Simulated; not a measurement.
# In2Sb4S8Br, a composed functional: a self-consistent calculation at fixed positions

Program: an electronic-structure code (development build), plane waves with its own PAW datasets. The cell is a crystal's, with a point defect. It was generated, and needn't be a real material.

## Input

Lengths are in Å, energies in eV and positions fractional. Keys for the starting density, mixing and convergence are left out.

```yaml
crystal:
  lattice:
    - [-0.02086, 3.82639, 0.033979]
    - [9.888385, -1.967617, -0.095222]
    - [-4.251859, 1.847501, -10.593021]
  atoms:
    - { symbol: In, position: [0.347819, 0.111917, 0.430673] }
    - { symbol: In, position: [0.674806, 0.891493, 0.562393] }
    - { symbol: Sb, position: [0.050593, 0.306419, 0.21838] }
    - { symbol: Sb, position: [0.97409, 0.717231, 0.786633] }
    - { symbol: Sb, position: [0.685336, 0.306946, 0.90999] }
    - { symbol: Sb, position: [0.289606, 0.67986, 0.093755] }
    - { symbol: S, position: [0.241101, 0.058068, 0.646805] }
    - { symbol: S, position: [0.790989, 0.899464, 0.346545] }
    - { symbol: S, position: [0.306332, 0.522315, 0.89482] }
    - { symbol: S, position: [0.688732, 0.486667, 0.12172] }
    - { symbol: S, position: [0.049504, 0.181094, 0.975363] }
    - { symbol: S, position: [0.85245, 0.817629, 0.03772] }
    - { symbol: S, position: [0.460355, 0.145954, 0.217322] }
    - { symbol: S, position: [0.532501, 0.865056, 0.790182] }
    - { symbol: Br, position: [0.906492, 0.312473, 0.531462] }
kpoints:
  mp_grid: { grid: [5, 2, 2], shift: [0.0, 0.0, 0.5] }
magnetization:
  spin_polarized: false
scf:
  occupations: { method: fermi_dirac }
  lower_state_search: "off"
hamiltonian:
  pseudopotentials: { kind: paw }
  xc: { exchange: { rpbe: 0.77, rpw86: 0.23 }, correlation: lyp }
total_charge: -2
basis:
  ecutwfc: 420
```

## Result

- Free energy: -47274.5089 eV per cell, -3151.6339 eV per atom (its zero depends on the PAW datasets)
- Energy extrapolated to zero smearing: -47274.3897 eV per cell
- Valence electrons: 143
- k-points at the start of the run: 10
- Spin: not polarised

Electrons near each atom are the smooth valence density's integral over a sphere (radii in Å: In 1.40, Sb 1.40, S 1.32, Br 1.40). The spheres may overlap, only waves up to 11 Å⁻¹ are summed, and the values aren't ionic charges.

| Atom | Electrons |
|---|---|
| In 1 | 11.48 |
| In 2 | 11.62 |
| Sb 3 | 13.11 |
| Sb 4 | 13.17 |
| Sb 5 | 13.13 |
| Sb 6 | 13.27 |
| S 7 | 5.45 |
| S 8 | 5.36 |
| S 9 | 5.55 |
| S 10 | 5.46 |
| S 11 | 5.44 |
| S 12 | 5.40 |
| S 13 | 5.46 |
| S 14 | 5.52 |
| Br 15 | 6.18 |

Long-wave Fourier components of the smooth valence density, as its integral over the cell times exp(-iG·r), in electrons:

| h k l | d, Å | Re | Im |
|---|---|---|---|
| 0 0 1 | 10.642 | 16.4 | -0.67 |
| 0 1 0 | 9.200 | 7.92 | -4.47 |
| 0 1 -1 | 8.701 | -13.1 | 2.59 |
| 0 1 1 | 5.968 | -48.2 | 7.33 |
| 0 1 -2 | 5.567 | -7.83 | -7.56 |
| 0 0 2 | 5.321 | 5.47 | -1.54 |
| 0 2 -1 | 4.926 | -14.4 | -4.19 |
| 0 2 0 | 4.600 | -29.3 | 5.81 |
| 0 2 -2 | 4.351 | 6.86 | 2.32 |
| 0 1 2 | 4.016 | 18.1 | -2.36 |
| 0 1 -3 | 3.808 | -23.2 | 2.95 |
| 0 2 1 | 3.754 | -22.5 | -5.15 |
| 1 -1 1 | 3.738 | 5.03 | -2.23 |
| 1 0 0 | 3.735 | 4.69 | 2.28 |

This state isn't known to be the ground state.
